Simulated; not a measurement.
# O2S2La2Ag2, r2SCAN: a self-consistent calculation at fixed positions

Program: an electronic-structure code (development build), plane waves with its own PAW datasets. The cell is a known structure type with other elements put in, at an estimated volume, with no exact symmetry. It was generated, and needn't be a real material.

## Input

Lengths are in Å, energies in eV and positions fractional. Keys for the starting density, mixing and convergence are left out.

```yaml
crystal:
  lattice:
    - [4.03337406, -0.04269173, 0.03160317]
    - [-0.04269173, 4.24448812, -0.01637033]
    - [0.0673576, -0.03489235, 8.76018247]
  atoms:
    - { symbol: O, position: [0.258942, 0.760331, 0.999205] }
    - { symbol: O, position: [0.748216, 0.234276, 0.001069] }
    - { symbol: S, position: [0.280633, 0.240647, 0.665388] }
    - { symbol: S, position: [0.71851, 0.7744, 0.336177] }
    - { symbol: La, position: [0.252637, 0.241641, 0.138973] }
    - { symbol: La, position: [0.763595, 0.739595, 0.835637] }
    - { symbol: Ag, position: [0.255672, 0.76554, 0.512535] }
    - { symbol: Ag, position: [0.73226, 0.247215, 0.506455] }
kpoints:
  mp_grid: { grid: [5, 4, 2], shift: [0.0, 0.5, 0.5] }
magnetization:
  spin_polarized: false
scf:
  occupations: { method: gaussian, width: 0.0414 }
  lower_state_search: "off"
hamiltonian:
  pseudopotentials: { kind: paw }
  xc: r2scan
basis:
  ecutwfc: 500
```

## Result

- Free energy: -30697.3114 eV per cell, -3837.1639 eV per atom (its zero depends on the PAW datasets)
- Energy extrapolated to zero smearing: -30697.3114 eV per cell
- Valence electrons: 84
- k-points at the start of the run: 20
- Spin: not polarised

Electrons near each atom are the smooth valence density's integral over a sphere (radii in Å: O 0.95, S 1.32, La 1.40, Ag 1.40). The spheres may overlap, only waves up to 11 Å⁻¹ are summed, and the values aren't ionic charges.

| Atom | Electrons |
|---|---|
| O 1 | 5.68 |
| O 2 | 5.69 |
| S 3 | 5.57 |
| S 4 | 5.44 |
| La 5 | 8.19 |
| La 6 | 8.10 |
| Ag 7 | 18.29 |
| Ag 8 | 18.33 |

Long-wave Fourier components of the smooth valence density, as its integral over the cell times exp(-iG·r), in electrons:

| h k l | d, Å | Re | Im |
|---|---|---|---|
| 0 0 1 | 8.759 | -18.7 | 3.00 |
| 0 0 2 | 4.380 | 33.4 | -4.36 |
| 0 1 0 | 4.244 | 3.43 | -0.08 |
| 1 0 0 | 4.032 | -3.66 | -0.10 |
| 0 1 -1 | 3.830 | 2.11 | 0.06 |
| 0 1 1 | 3.808 | -4.52 | -1.39 |
| 1 0 1 | 3.684 | 0.59 | -0.34 |
| 1 0 -1 | 3.642 | 4.62 | -1.07 |
| 0 1 -2 | 3.059 | 13.7 | -0.89 |
| 0 1 2 | 3.036 | -9.45 | -1.74 |
| 1 0 2 | 2.990 | -14.6 | -0.55 |
| 1 -1 0 | 2.954 | -21.3 | -2.21 |
| 1 0 -2 | 2.944 | 10.7 | -1.55 |
| 0 0 3 | 2.920 | -17.5 | 2.59 |

This state isn't known to be the ground state.
